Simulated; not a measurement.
# Ga2Cd2S8F4, r2SCAN: a self-consistent calculation at fixed positions

Program: an electronic-structure code (development build), plane waves with its own PAW datasets. The cell is a known structure type with other elements put in, then strained and with its atoms displaced. It was generated, and needn't be a real material.

## Input

Lengths are in Å, energies in eV and positions fractional. Keys for the starting density, mixing and convergence are left out.

```yaml
crystal:
  lattice:
    - [7.502869, -0.047113, 0.048619]
    - [-0.041267, 6.588278, -0.044158]
    - [0.039654, -0.041118, 6.148519]
  atoms:
    - { symbol: Ga, position: [0.502005, 0.174889, 0.80687] }
    - { symbol: Ga, position: [0.998459, 0.834658, 0.303936] }
    - { symbol: Cd, position: [0.511532, 0.841559, 0.313284] }
    - { symbol: Cd, position: [0.015533, 0.160688, 0.798497] }
    - { symbol: S, position: [0.494274, 0.193948, 0.187467] }
    - { symbol: S, position: [0.005147, 0.831935, 0.663825] }
    - { symbol: S, position: [0.515031, 0.853252, 0.701909] }
    - { symbol: S, position: [0.007446, 0.160837, 0.193969] }
    - { symbol: S, position: [0.260015, 0.325846, 0.666239] }
    - { symbol: S, position: [0.228447, 0.659605, 0.196585] }
    - { symbol: S, position: [0.747705, 0.340465, 0.681588] }
    - { symbol: S, position: [0.753699, 0.647161, 0.173379] }
    - { symbol: F, position: [0.246656, 0.342103, 0.317164] }
    - { symbol: F, position: [0.244613, 0.663922, 0.813346] }
    - { symbol: F, position: [0.750834, 0.351518, 0.303967] }
    - { symbol: F, position: [0.753227, 0.66487, 0.784365] }
kpoints:
  mp_grid: { grid: [3, 3, 3], shift: [0.5, 0.0, 0.0] }
magnetization:
  spin_polarized: false
scf:
  occupations: { method: cold, width: 0.0586 }
  lower_state_search: "off"
hamiltonian:
  pseudopotentials: { kind: paw }
  xc: r2scan
basis:
  ecutwfc: 500
```

## Result

- Free energy: -34589.6422 eV per cell, -2161.8526 eV per atom (its zero depends on the PAW datasets)
- Energy extrapolated to zero smearing: -34589.6396 eV per cell
- Valence electrons: 142
- k-points at the start of the run: 14
- Spin: not polarised

Electrons near each atom are the smooth valence density's integral over a sphere (radii in Å: Ga 1.40, Cd 1.40, S 1.32, F 0.96). The spheres may overlap, only waves up to 11 Å⁻¹ are summed, and the values aren't ionic charges.

| Atom | Electrons |
|---|---|
| Ga 1 | 12.42 |
| Ga 2 | 12.52 |
| Cd 3 | 18.94 |
| Cd 4 | 19.12 |
| S 5 | 5.13 |
| S 6 | 5.25 |
| S 7 | 5.22 |
| S 8 | 5.19 |
| S 9 | 5.25 |
| S 10 | 5.18 |
| S 11 | 5.15 |
| S 12 | 5.16 |
| F 13 | 6.60 |
| F 14 | 6.57 |
| F 15 | 6.59 |
| F 16 | 6.58 |

Long-wave Fourier components of the smooth valence density, as its integral over the cell times exp(-iG·r), in electrons:

| h k l | d, Å | Re | Im |
|---|---|---|---|
| 1 0 0 | 7.502 | 0.96 | -0.27 |
| 0 1 0 | 6.588 | 15.6 | -0.94 |
| 0 0 1 | 6.148 | -3.28 | 0.35 |
| 1 -1 0 | 4.981 | 3.30 | 6.36 |
| 1 1 0 | 4.920 | -2.85 | -8.32 |
| 1 0 1 | 4.785 | 4.92 | 8.67 |
| 1 0 -1 | 4.726 | 1.82 | -10.3 |
| 0 1 -1 | 4.525 | -24.1 | -9.88 |
| 0 1 1 | 4.465 | 22.4 | -7.02 |
| 1 -1 1 | 3.906 | 1.29 | 4.54 |
| 1 1 -1 | 3.844 | 1.99 | -4.34 |
| 1 1 1 | 3.838 | 4.82 | 5.24 |
| 1 -1 -1 | 3.835 | 0.12 | -7.62 |
| 2 0 0 | 3.751 | 26.6 | -6.95 |

This state isn't known to be the ground state.
